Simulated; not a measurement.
# Cu4S8Yb4, r2SCAN: a self-consistent calculation at fixed positions

Program: an electronic-structure code (development build), plane waves with its own PAW datasets. The cell is a slab in vacuum. It was generated, and needn't be a real material.

## Input

Lengths are in Å, energies in eV and positions fractional. Keys for the starting density, mixing and convergence are left out.

```yaml
crystal:
  lattice:
    - [6.222092, 0.0, 0.0]
    - [0.032273, 13.307413, 0.0]
    - [0.0, 0.0, 13.681739]
  atoms:
    - { symbol: Cu, position: [0.395539, 0.452411, 0.066245] }
    - { symbol: Cu, position: [0.891632, 0.069625, 0.22029] }
    - { symbol: Cu, position: [0.117306, 0.939795, 0.080723] }
    - { symbol: Cu, position: [0.619642, 0.566773, 0.229543] }
    - { symbol: S, position: [0.214527, 0.296793, 0.066969] }
    - { symbol: S, position: [0.751571, 0.212644, 0.22511] }
    - { symbol: S, position: [0.282859, 0.784587, 0.087471] }
    - { symbol: S, position: [0.787869, 0.70489, 0.219298] }
    - { symbol: Yb, position: [0.500258, 0.136043, 0.074379] }
    - { symbol: Yb, position: [0.993033, 0.376821, 0.217802] }
    - { symbol: Yb, position: [0.002848, 0.642265, 0.067097] }
    - { symbol: Yb, position: [0.520904, 0.867835, 0.215309] }
    - { symbol: S, position: [0.7773, 0.458765, 0.078118] }
    - { symbol: S, position: [0.268731, 0.0523, 0.212819] }
    - { symbol: S, position: [0.733446, 0.962807, 0.067943] }
    - { symbol: S, position: [0.219008, 0.54617, 0.226169] }
kpoints:
  mp_grid: { grid: [3, 2, 1], shift: [0.0, 0.5, 0.0] }
magnetization:
  spin_polarized: false
scf:
  occupations: { method: fermi_dirac }
  lower_state_search: standard
hamiltonian:
  pseudopotentials: { kind: paw }
  xc: r2scan
basis:
  ecutwfc: 500
```

## Result

- Free energy: -89006.8604 eV per cell, -5562.9288 eV per atom (its zero depends on the PAW datasets)
- Energy extrapolated to zero smearing: -89006.4528 eV per cell
- Valence electrons: 220
- k-points at the start of the run: 3
- Spin: not polarised

Electrons near each atom are the smooth valence density's integral over a sphere (radii in Å: Cu 1.40, S 1.32, Yb 1.40). The spheres may overlap, only waves up to 11 Å⁻¹ are summed, and the values aren't ionic charges.

| Atom | Electrons |
|---|---|
| Cu 1 | 18.23 |
| Cu 2 | 18.53 |
| Cu 3 | 18.32 |
| Cu 4 | 18.40 |
| S 5 | 5.28 |
| S 6 | 5.44 |
| S 7 | 5.40 |
| S 8 | 5.44 |
| Yb 9 | 21.95 |
| Yb 10 | 22.01 |
| Yb 11 | 21.97 |
| Yb 12 | 21.98 |
| S 13 | 5.31 |
| S 14 | 5.32 |
| S 15 | 5.30 |
| S 16 | 5.25 |

Long-wave Fourier components of the smooth valence density, as its integral over the cell times exp(-iG·r), in electrons:

| h k l | d, Å | Re | Im |
|---|---|---|---|
| 0 0 1 | 13.682 | 116 | -153 |
| 0 1 0 | 13.307 | -1.62 | 2.21 |
| 0 1 1 | 9.539 | 1.76 | 1.38 |
| 0 1 -1 | 9.539 | -1.23 | 1.55 |
| 0 0 2 | 6.841 | -32.2 | -116 |
| 0 2 0 | 6.654 | 41.2 | -5.19 |
| 1 0 0 | 6.222 | 2.14 | 3.96 |
| 0 1 2 | 6.084 | 0.76 | -4.40 |
| 0 1 -2 | 6.084 | -2.68 | 4.80 |
| 0 2 1 | 5.984 | 21.5 | -35.4 |
| 0 2 -1 | 5.984 | 20.8 | 23.1 |
| 1 0 1 | 5.664 | 16.1 | -18.3 |
| 1 0 -1 | 5.664 | -15.6 | -13.5 |
| 1 1 0 | 5.642 | -10.0 | -0.74 |

This state isn't known to be the ground state.
